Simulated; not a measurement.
# K2Gd2S4, PBEsol: a self-consistent calculation at fixed positions

Program: an electronic-structure code (development build), plane waves with its own PAW datasets. The cell is strained, with displaced atoms. It was generated, and needn't be a real material.

## Input

Lengths are in Å, energies in eV and positions fractional. Keys for the starting density, mixing and convergence are left out.

```yaml
crystal:
  lattice:
    - [6.195673, 3.483409, 0.054019]
    - [-2.054849, 3.46544, -0.078218]
    - [0.113288, -2.406725, 7.350779]
  atoms:
    - { symbol: K, position: [0.990078, 0.974949, 0.001525] }
    - { symbol: K, position: [0.505232, 0.460573, 0.972879] }
    - { symbol: Gd, position: [0.236302, 0.74444, 0.492088] }
    - { symbol: Gd, position: [0.749213, 0.266204, 0.486497] }
    - { symbol: S, position: [0.125828, 0.360905, 0.731991] }
    - { symbol: S, position: [0.622467, 0.86455, 0.717063] }
    - { symbol: S, position: [0.370377, 0.132791, 0.289637] }
    - { symbol: S, position: [0.89719, 0.689086, 0.287859] }
kpoints:
  mp_grid: { grid: [3, 5, 3], shift: [0.5, 0.0, 0.5] }
magnetization:
  spin_polarized: false
scf:
  occupations: { method: gaussian, width: 0.0613 }
  lower_state_search: "off"
hamiltonian:
  pseudopotentials: { kind: paw }
  xc: pbesol
basis:
  ecutwfc: 420
```

## Result

- Free energy: -25026.3595 eV per cell, -3128.2949 eV per atom (its zero depends on the PAW datasets)
- Energy extrapolated to zero smearing: -25026.2359 eV per cell
- Valence electrons: 78
- k-points at the start of the run: 23
- Spin: not polarised

Electrons near each atom are the smooth valence density's integral over a sphere (radii in Å: K 1.40, Gd 1.40, S 1.32). The spheres may overlap, only waves up to 11 Å⁻¹ are summed, and the values aren't ionic charges.

| Atom | Electrons |
|---|---|
| K 1 | 7.89 |
| K 2 | 7.88 |
| Gd 3 | 15.80 |
| Gd 4 | 15.76 |
| S 5 | 5.27 |
| S 6 | 5.29 |
| S 7 | 5.30 |
| S 8 | 5.36 |

Long-wave Fourier components of the smooth valence density, as its integral over the cell times exp(-iG·r), in electrons:

| h k l | d, Å | Re | Im |
|---|---|---|---|
| 0 0 1 | 7.316 | -20.6 | -0.66 |
| 1 0 0 | 7.030 | 1.80 | 0.03 |
| 1 0 -1 | 5.484 | -0.86 | 2.45 |
| 1 0 1 | 4.736 | -0.80 | -1.28 |
| 0 1 -1 | 3.920 | 0.73 | 1.00 |
| 0 1 0 | 3.844 | -0.40 | 0.19 |
| 0 0 2 | 3.658 | 22.5 | 6.24 |
| 2 0 0 | 3.515 | -11.2 | -1.94 |
| 1 -1 0 | 3.470 | -10.5 | -3.86 |
| 1 0 -2 | 3.458 | 1.06 | 2.32 |
| 1 1 -1 | 3.440 | -11.6 | 3.01 |
| 1 -1 1 | 3.407 | 21.1 | 2.08 |
| 2 0 -1 | 3.366 | 21.2 | 0.11 |
| 1 1 0 | 3.283 | 21.3 | 3.79 |

This state isn't known to be the ground state.
